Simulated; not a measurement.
# Se5In2Co2, PBEsol: a self-consistent calculation at fixed positions

Program: an electronic-structure code (development build), plane waves with its own PAW datasets. The cell is a known structure type with other elements put in, at an estimated volume. It was generated, and needn't be a real material.

## Input

Lengths are in Å, energies in eV and positions fractional. Keys for the starting density, mixing and convergence are left out.

```yaml
crystal:
  lattice:
    - [3.93015, 0.0, 0.0]
    - [-1.965075, 3.403612, 0.0]
    - [-1.965075, 1.134537, 15.744416]
  atoms:
    - { symbol: Se, position: [0.607, 0.393, 0.821] }
    - { symbol: Se, position: [0.469, 0.531, 0.407] }
    - { symbol: Se, position: [0.744, 0.256, 0.232] }
    - { symbol: Se, position: [0.005, 0.995, 0.015] }
    - { symbol: Se, position: [0.868, 0.132, 0.604] }
    - { symbol: In, position: [0.106, 0.894, 0.318] }
    - { symbol: In, position: [0.921, 0.079, 0.763] }
    - { symbol: Co, position: [0.691, 0.309, 0.073] }
    - { symbol: Co, position: [0.521, 0.479, 0.563] }
kpoints:
  mp_grid: { grid: [5, 5, 2], shift: [0.0, 0.0, 0.0] }
magnetization:
  spin_polarized: false
scf:
  occupations: { method: fermi_dirac }
  lower_state_search: "off"
hamiltonian:
  pseudopotentials: { kind: paw }
  xc: pbesol
basis:
  ecutwfc: 420
```

## Result

- Free energy: -48358.4048 eV per cell, -5373.1561 eV per atom (its zero depends on the PAW datasets)
- Energy extrapolated to zero smearing: -48358.2546 eV per cell
- Valence electrons: 140
- k-points at the start of the run: 18
- Spin: not polarised

Electrons near each atom are the smooth valence density's integral over a sphere (radii in Å: Se 1.40, In 1.40, Co 1.39). The spheres may overlap, only waves up to 11 Å⁻¹ are summed, and the values aren't ionic charges.

| Atom | Electrons |
|---|---|
| Se 1 | 15.25 |
| Se 2 | 15.09 |
| Se 3 | 15.08 |
| Se 4 | 14.92 |
| Se 5 | 15.19 |
| In 6 | 11.59 |
| In 7 | 11.80 |
| Co 8 | 16.35 |
| Co 9 | 16.57 |

Long-wave Fourier components of the smooth valence density, as its integral over the cell times exp(-iG·r), in electrons:

| h k l | d, Å | Re | Im |
|---|---|---|---|
| 0 0 1 | 15.744 | -6.04 | -1.94 |
| 0 0 2 | 7.872 | 2.41 | -8.73 |
| 0 0 3 | 5.248 | 7.82 | -2.74 |
| 0 0 4 | 3.936 | 4.27 | -48.1 |
| 0 1 0 | 3.395 | -5.78 | -38.0 |
| 1 0 0 | 3.395 | -5.78 | 38.0 |
| 1 -1 -1 | 3.395 | -5.78 | -38.0 |
| 0 1 1 | 3.369 | 21.9 | -10.5 |
| 1 -1 0 | 3.369 | 21.9 | -10.5 |
| 1 0 -1 | 3.369 | 21.9 | 10.5 |
| 0 1 -1 | 3.271 | 11.2 | -11.4 |
| 1 0 1 | 3.271 | 11.2 | 11.4 |
| 1 -1 -2 | 3.271 | 11.2 | -11.4 |
| 0 1 2 | 3.202 | -29.0 | -1.27 |

This state isn't known to be the ground state.
